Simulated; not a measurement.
# ScAg, PBE: a self-consistent calculation at fixed positions

Program: an electronic-structure code (development build), plane waves with its own PAW datasets. The cell is a known structure type with other elements put in, at an estimated volume. It was generated, and needn't be a real material.

## Input

Lengths are in Å, energies in eV and positions fractional. Keys for the starting density, mixing and convergence are left out.

```yaml
crystal:
  lattice:
    - [3.456595, 0.0, 0.0]
    - [0.0, 3.456595, 0.0]
    - [0.0, 0.0, 3.456595]
  atoms:
    - { symbol: Sc, position: [0.5, 0.5, 0.5] }
    - { symbol: Ag, position: [0.0, 0.0, 0.0] }
kpoints:
  mp_grid: { grid: [5, 5, 5], shift: [0.0, 0.0, 0.0] }
magnetization:
  spin_polarized: false
scf:
  occupations: { method: fermi_dirac }
  lower_state_search: "off"
hamiltonian:
  pseudopotentials: { kind: paw }
  xc: pbe
basis:
  ecutwfc: 420
```

## Result

- Free energy: -9726.9932 eV per cell, -4863.4966 eV per atom (its zero depends on the PAW datasets)
- Energy extrapolated to zero smearing: -9726.9701 eV per cell
- Valence electrons: 30
- k-points at the start of the run: 10
- Spin: not polarised

Electrons near each atom are the smooth valence density's integral over a sphere (radii in Å: Sc 1.40, Ag 1.40). The spheres may overlap, only waves up to 11 Å⁻¹ are summed, and the values aren't ionic charges.

| Atom | Electrons |
|---|---|
| Sc 1 | 9.41 |
| Ag 2 | 18.14 |

Long-wave Fourier components of the smooth valence density, as its integral over the cell times exp(-iG·r), in electrons:

| h k l | d, Å | Re | Im |
|---|---|---|---|
| 0 0 1 | 3.457 | 6.87 | 0.00 |
| 0 1 0 | 3.457 | 6.87 | 0.00 |
| 1 0 0 | 3.457 | 6.87 | 0.00 |
| 0 1 1 | 2.444 | 15.7 | 0.00 |
| 0 1 -1 | 2.444 | 15.7 | 0.00 |
| 1 0 1 | 2.444 | 15.7 | 0.00 |
| 1 0 -1 | 2.444 | 15.7 | 0.00 |
| 1 1 0 | 2.444 | 15.7 | 0.00 |
| 1 -1 0 | 2.444 | 15.7 | 0.00 |
| 1 1 1 | 1.996 | 4.11 | 0.00 |
| 1 1 -1 | 1.996 | 4.11 | 0.00 |
| 1 -1 1 | 1.996 | 4.11 | 0.00 |
| 1 -1 -1 | 1.996 | 4.11 | 0.00 |
| 0 0 2 | 1.728 | 9.85 | 0.00 |

This state isn't known to be the ground state.
